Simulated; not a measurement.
# Sb, PBE: a self-consistent calculation at fixed positions

Program: an electronic-structure code (development build), plane waves with its own PAW datasets. The system is an isolated atom, molecule or cluster in a periodic box.

## Input

Lengths are in Å, energies in eV and positions fractional. Keys for the starting density, mixing and convergence are left out.

```yaml
crystal:
  lattice:
    - [9.45005, 0.0, 0.0]
    - [0.0, 11.685165, 0.0]
    - [0.0, 0.0, 9.940608]
  atoms:
    - { symbol: Sb, position: [0.6935, 0.610373, 0.68072] }
kpoints:
  mp_grid: { grid: [1, 1, 1], shift: [0.0, 0.0, 0.0] }
magnetization:
  spin_polarized: false
scf:
  occupations: { method: fermi_dirac }
  lower_state_search: "off"
hamiltonian:
  pseudopotentials: { kind: paw }
  xc: pbe
basis:
  ecutwfc: 420
```

## Result

- Free energy: -6480.7730 eV per cell, -6480.7730 eV per atom (its zero depends on the PAW datasets)
- Energy extrapolated to zero smearing: -6480.5651 eV per cell
- Valence electrons: 15
- k-points at the start of the run: 1
- Spin: not polarised

Electrons near each atom are the smooth valence density's integral over a sphere (radii in Å: Sb 1.40). The spheres may overlap, only waves up to 11 Å⁻¹ are summed, and the values aren't ionic charges.

| Atom | Electrons |
|---|---|
| Sb 1 | 12.79 |

Long-wave Fourier components of the smooth valence density, as its integral over the cell times exp(-iG·r), in electrons:

| h k l | d, Å | Re | Im |
|---|---|---|---|
| 0 1 0 | 11.685 | -11.0 | 9.15 |
| 0 0 1 | 9.941 | -5.94 | 12.8 |
| 1 0 0 | 9.450 | -4.86 | 13.1 |
| 0 1 1 | 7.572 | -3.44 | -13.0 |
| 0 1 -1 | 7.572 | 12.2 | 5.77 |
| 1 1 0 | 7.348 | -4.45 | -12.6 |
| 1 -1 0 | 7.348 | 11.6 | -6.68 |
| 1 0 1 | 6.849 | -9.28 | -9.37 |
| 1 0 -1 | 6.849 | 13.1 | -1.06 |
| 1 1 1 | 5.909 | 12.6 | 1.22 |
| 1 1 -1 | 5.909 | -9.06 | 8.85 |
| 1 -1 1 | 5.909 | 1.10 | 12.6 |
| 1 -1 -1 | 5.909 | -10.4 | -7.29 |
| 0 2 0 | 5.843 | 2.31 | -12.4 |

This state isn't known to be the ground state.
